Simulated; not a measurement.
# FeSn2IrLiPd2, PBEsol: a self-consistent calculation at fixed positions

Program: an electronic-structure code (development build), plane waves with its own PAW datasets. The cell is a stack of two films. It was generated, and needn't be a real material.

## Input

Lengths are in Å, energies in eV and positions fractional. Keys for the starting density, mixing and convergence are left out.

```yaml
crystal:
  lattice:
    - [4.42039, -0.004083, 0.022629]
    - [2.206659, 3.805454, 0.008863]
    - [0.042, -0.005253, 8.203842]
  atoms:
    - { symbol: Fe, position: [0.272751, 0.255422, 0.100523], spin: 4.0 }
    - { symbol: Sn, position: [0.619447, 0.554654, 0.201046], spin: 0.0 }
    - { symbol: Ir, position: [0.916228, 0.943229, 0.313434], spin: 1.0 }
    - { symbol: Sn, position: [0.689408, 0.626413, 0.918698], spin: 0.0 }
    - { symbol: Li, position: [0.004863, 0.946212, 0.640704], spin: 0.0 }
    - { symbol: Pd, position: [0.696789, 0.606238, 0.531897], spin: 1.0 }
    - { symbol: Pd, position: [0.307696, 0.325263, 0.759689], spin: 1.0 }
kpoints:
  mp_grid: { grid: [5, 5, 3], shift: [0.5, 0.5, 0.5] }
magnetization:
  spin_polarized: true
scf:
  occupations: { method: fermi_dirac }
hamiltonian:
  pseudopotentials: { kind: paw }
  xc: pbesol
basis:
  ecutwfc: 420
```

## Result

- Free energy: -42160.6452 eV per cell, -6022.9493 eV per atom (its zero depends on the PAW datasets)
- Energy extrapolated to zero smearing: -42160.5497 eV per cell
- Valence electrons: 100
- k-points at the start of the run: 38
- Spin: collinear
- Total spin moment of the cell: about 2.8 μB

Electrons near each atom are the smooth valence density's integral over a sphere (radii in Å: Fe 1.40, Sn 1.40, Ir 1.40, Li 1.40, Pd 1.40). The spheres may overlap, only waves up to 11 Å⁻¹ are summed, and the values aren't ionic charges. The spin moments are the program's own, from other spheres that don't overlap.

| Atom | Electrons | Spin moment, μB |
|---|---|---|
| Fe 1 | 15.37 | 2.66 |
| Sn 2 | 12.75 | -0.02 |
| Ir 3 | 15.79 | 0.11 |
| Sn 4 | 12.43 | -0.02 |
| Li 5 | 2.85 | 0.00 |
| Pd 6 | 17.09 | 0.00 |
| Pd 7 | 17.16 | 0.04 |

Long-wave Fourier components of the smooth valence density, as its integral over the cell times exp(-iG·r), in electrons:

| h k l | d, Å | Re | Im |
|---|---|---|---|
| 0 0 1 | 8.204 | 3.87 | -7.08 |
| 0 0 2 | 4.102 | -9.23 | -6.62 |
| 1 0 0 | 3.826 | -9.25 | 9.13 |
| 1 1 0 | 3.820 | -16.0 | -8.05 |
| 0 1 0 | 3.808 | -19.9 | -1.40 |
| 1 0 1 | 3.480 | 2.02 | -22.5 |
| 1 1 1 | 3.474 | -13.9 | -12.5 |
| 0 1 -1 | 3.455 | -9.68 | -2.83 |
| 1 0 -1 | 3.455 | -17.0 | -8.23 |
| 1 1 -1 | 3.452 | -10.1 | 14.0 |
| 0 1 1 | 3.452 | 1.22 | -24.5 |
| 1 0 2 | 2.811 | -14.1 | 19.8 |
| 1 1 2 | 2.807 | -14.0 | -11.8 |
| 0 1 -2 | 2.792 | 4.90 | 3.76 |

This state isn't known to be the ground state.
